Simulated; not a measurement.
# Be6Ge2N2, r2SCAN: a self-consistent calculation at fixed positions

Program: an electronic-structure code (development build), plane waves with its own PAW datasets. The cell is a known structure type with other elements put in, at an estimated volume. It was generated, and needn't be a real material.

## Input

Lengths are in Å, energies in eV and positions fractional. Keys for the starting density, mixing and convergence are left out.

```yaml
crystal:
  lattice:
    - [4.949541, 0.0, 0.0]
    - [0.0, 4.949541, 0.0]
    - [0.0, 0.0, 3.694429]
  atoms:
    - { symbol: Be, position: [0.2041, 0.7041, 0.0655] }
    - { symbol: Be, position: [0.7041, 0.7959, 0.9345] }
    - { symbol: Be, position: [0.7959, 0.2959, 0.0655] }
    - { symbol: Be, position: [0.2959, 0.2041, 0.9345] }
    - { symbol: Ge, position: [0.0, 0.5, 0.548] }
    - { symbol: Ge, position: [0.5, 0.0, 0.452] }
    - { symbol: Be, position: [0.0, 0.0, 0.5] }
    - { symbol: Be, position: [0.5, 0.5, 0.5] }
    - { symbol: "N", position: [0.0, 0.0, 0.0] }
    - { symbol: "N", position: [0.5, 0.5, 0.0] }
kpoints:
  mp_grid: { grid: [4, 4, 5], shift: [0.5, 0.5, 0.0] }
magnetization:
  spin_polarized: false
scf:
  occupations: { method: fermi_dirac }
  lower_state_search: "off"
hamiltonian:
  pseudopotentials: { kind: paw }
  xc: r2scan
basis:
  ecutwfc: 500
```

## Result

- Free energy: -9935.2790 eV per cell, -993.5279 eV per atom (its zero depends on the PAW datasets)
- Energy extrapolated to zero smearing: -9935.2453 eV per cell
- Valence electrons: 50
- k-points at the start of the run: 9
- Spin: not polarised

Electrons near each atom are the smooth valence density's integral over a sphere (radii in Å: Be 1.31, Ge 1.40, N 1.02). The spheres may overlap, only waves up to 11 Å⁻¹ are summed, and the values aren't ionic charges.

| Atom | Electrons |
|---|---|
| Be 1 | 2.66 |
| Be 2 | 2.66 |
| Be 3 | 2.66 |
| Be 4 | 2.66 |
| Ge 5 | 13.46 |
| Ge 6 | 13.46 |
| Be 7 | 2.48 |
| Be 8 | 2.48 |
| N 9 | 5.14 |
| N 10 | 5.14 |

Long-wave Fourier components of the smooth valence density, as its integral over the cell times exp(-iG·r), in electrons:

| h k l | d, Å | Re | Im |
|---|---|---|---|
| 0 0 1 | 3.694 | -11.4 | 0.00 |
| 1 1 0 | 3.500 | -12.3 | 0.00 |
| 1 -1 0 | 3.500 | -12.3 | 0.00 |
| 0 1 1 | 2.961 | 0.00 | -5.45 |
| 0 1 -1 | 2.961 | 0.00 | 5.45 |
| 1 0 1 | 2.961 | 0.00 | 5.45 |
| 1 0 -1 | 2.961 | 0.00 | -5.45 |
| 1 1 1 | 2.541 | 22.0 | -0.59 |
| 1 1 -1 | 2.541 | 22.0 | 0.59 |
| 1 -1 1 | 2.541 | 22.0 | 0.59 |
| 1 -1 -1 | 2.541 | 22.0 | -0.59 |
| 0 2 0 | 2.475 | 22.7 | 0.00 |
| 2 0 0 | 2.475 | 22.7 | 0.00 |
| 1 2 0 | 2.213 | -0.41 | 0.00 |

This state isn't known to be the ground state.
